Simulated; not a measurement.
# Ti2Cs4Cl11, PBE: a self-consistent calculation at fixed positions

Program: an electronic-structure code (development build), plane waves with its own PAW datasets. The cell is a crystal's, with a point defect. It was generated, and needn't be a real material.

## Input

Lengths are in Å, energies in eV and positions fractional. Keys for the starting density, mixing and convergence are left out.

```yaml
crystal:
  lattice:
    - [-10.055809, 5.260731, 4.845325]
    - [5.140087, -0.126739, 5.19643]
    - [5.009355, 5.219637, 0.003994]
  atoms:
    - { symbol: Ti, position: [0.01534, 0.99911, 0.00899] }
    - { symbol: Ti, position: [0.502315, 0.504487, 0.506777] }
    - { symbol: Cs, position: [0.128334, 0.392021, 0.391553] }
    - { symbol: Cs, position: [0.626393, 0.850731, 0.886598] }
    - { symbol: Cs, position: [0.382476, 0.114342, 0.149482] }
    - { symbol: Cs, position: [0.864353, 0.589521, 0.615587] }
    - { symbol: Cl, position: [0.394481, 0.619496, 0.636662] }
    - { symbol: Cl, position: [0.888073, 0.100622, 0.123039] }
    - { symbol: Cl, position: [0.119025, 0.895388, 0.340721] }
    - { symbol: Cl, position: [0.618117, 0.384161, 0.867905] }
    - { symbol: Cl, position: [0.102401, 0.889713, 0.873319] }
    - { symbol: Cl, position: [0.613372, 0.378891, 0.380372] }
    - { symbol: Cl, position: [0.387221, 0.607024, 0.162907] }
    - { symbol: Cl, position: [0.895214, 0.109012, 0.644658] }
    - { symbol: Cl, position: [0.123287, 0.348622, 0.880553] }
    - { symbol: Cl, position: [0.621773, 0.829337, 0.374304] }
    - { symbol: Cl, position: [0.889318, 0.677925, 0.10985] }
kpoints:
  mp_grid: { grid: [2, 3, 3], shift: [0.0, 0.5, 0.0] }
magnetization:
  spin_polarized: false
scf:
  occupations: { method: cold, width: 0.1035 }
  lower_state_search: "off"
hamiltonian:
  pseudopotentials: { kind: paw }
  xc: pbe
basis:
  ecutwfc: 420
```

## Result

- Free energy: -39586.8237 eV per cell, -2328.6367 eV per atom (its zero depends on the PAW datasets)
- Energy extrapolated to zero smearing: -39586.7998 eV per cell
- Valence electrons: 137
- k-points at the start of the run: 10
- Spin: not polarised

Electrons near each atom are the smooth valence density's integral over a sphere (radii in Å: Ti 1.40, Cs 1.40, Cl 1.28). The spheres may overlap, only waves up to 11 Å⁻¹ are summed, and the values aren't ionic charges.

| Atom | Electrons |
|---|---|
| Ti 1 | 11.28 |
| Ti 2 | 10.93 |
| Cs 3 | 6.69 |
| Cs 4 | 6.69 |
| Cs 5 | 6.69 |
| Cs 6 | 6.69 |
| Cl 7 | 6.25 |
| Cl 8 | 6.23 |
| Cl 9 | 6.26 |
| Cl 10 | 6.20 |
| Cl 11 | 6.32 |
| Cl 12 | 6.23 |
| Cl 13 | 6.23 |
| Cl 14 | 6.21 |
| Cl 15 | 6.24 |
| Cl 16 | 6.24 |
| Cl 17 | 6.27 |

Long-wave Fourier components of the smooth valence density, as its integral over the cell times exp(-iG·r), in electrons:

| h k l | d, Å | Re | Im |
|---|---|---|---|
| 1 0 0 | 11.659 | 4.75 | 4.36 |
| 0 0 1 | 6.309 | 4.15 | -5.53 |
| 0 1 0 | 6.289 | -4.32 | 6.43 |
| 1 -1 -1 | 6.132 | 8.15 | -4.89 |
| 1 -1 0 | 6.099 | 31.4 | 5.11 |
| 0 1 1 | 5.906 | 29.0 | -7.02 |
| 1 0 -1 | 5.892 | 25.7 | -6.28 |
| 2 0 0 | 5.829 | 29.0 | -8.51 |
| 1 0 1 | 5.259 | 12.8 | 0.50 |
| 1 1 0 | 5.103 | 25.0 | -3.71 |
| 2 -1 -1 | 5.049 | 13.0 | -3.29 |
| 2 -1 0 | 4.811 | 5.27 | -3.77 |
| 1 1 1 | 4.690 | 0.36 | 6.18 |
| 2 0 -1 | 4.603 | -2.42 | 1.63 |

This state isn't known to be the ground state.
